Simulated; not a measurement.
# LuB2Ru2, PBEsol +U: a self-consistent calculation at fixed positions

Program: an electronic-structure code (development build), plane waves with its own PAW datasets. The cell is a known structure type with other elements put in, then strained and with its atoms displaced. It was generated, and needn't be a real material.

## Input

Lengths are in Å, energies in eV and positions fractional. Keys for the starting density, mixing and convergence are left out.

```yaml
crystal:
  lattice:
    - [-0.059631, 3.931086, -0.009333]
    - [3.842778, -0.059631, 0.162995]
    - [1.706006, 1.946353, -4.054893]
  atoms:
    - { symbol: Lu, position: [0.982569, 0.021382, 0.997519] }
    - { symbol: B, position: [0.362734, 0.367993, 0.242355] }
    - { symbol: B, position: [0.595684, 0.611004, 0.75467] }
    - { symbol: Ru, position: [0.811952, 0.241028, 0.527226] }
    - { symbol: Ru, position: [0.265698, 0.756108, 0.490034] }
kpoints:
  mp_grid: { grid: [5, 5, 5], shift: [0.5, 0.0, 0.5] }
magnetization:
  spin_polarized: true
  magnetic_field: 10.58
scf:
  occupations: { method: fermi_dirac, width: 0.0364 }
hamiltonian:
  pseudopotentials: { kind: paw }
  xc: pbesol
  hubbard:
    projectors: all-electron-ortho-atomic
    sites: [{ species: Ru, l: d, u: 4.37, j: 0.64 }]
basis:
  ecutwfc: 420
```

## Result

- Free energy: -26543.6324 eV per cell, -5308.7265 eV per atom (its zero depends on the PAW datasets)
- Energy extrapolated to zero smearing: -26543.6268 eV per cell
- Valence electrons: 63
- k-points at the start of the run: 63
- Spin: collinear, with every site's spin moment under 0.01 μB

Electrons near each atom are the smooth valence density's integral over a sphere (radii in Å: Lu 1.40, B 1.15, Ru 1.40). The spheres may overlap, only waves up to 11 Å⁻¹ are summed, and the values aren't ionic charges.

| Atom | Electrons |
|---|---|
| Lu 1 | 23.18 |
| B 2 | 3.03 |
| B 3 | 2.97 |
| Ru 4 | 15.91 |
| Ru 5 | 15.78 |

Long-wave Fourier components of the smooth valence density, as its integral over the cell times exp(-iG·r), in electrons:

| h k l | d, Å | Re | Im |
|---|---|---|---|
| 0 0 1 | 4.120 | -4.00 | 1.63 |
| 0 1 0 | 3.595 | 17.3 | -2.70 |
| 1 0 1 | 3.551 | 10.8 | 3.74 |
| 1 0 0 | 3.543 | 19.3 | 0.95 |
| 0 1 1 | 3.363 | 17.4 | -2.42 |
| 1 -1 0 | 2.785 | 1.13 | 8.67 |
| 1 1 1 | 2.702 | 1.87 | 5.31 |
| 1 -1 1 | 2.381 | 27.9 | -0.60 |
| 0 1 -1 | 2.330 | 12.9 | -2.23 |
| 1 1 0 | 2.324 | 28.6 | -3.75 |
| 1 0 2 | 2.254 | 19.7 | 0.32 |
| 1 0 -1 | 2.248 | 14.4 | 1.47 |
| 1 -1 -1 | 2.241 | 27.1 | 0.43 |
| 1 1 2 | 2.200 | 25.6 | -4.22 |

This state isn't known to be the ground state.
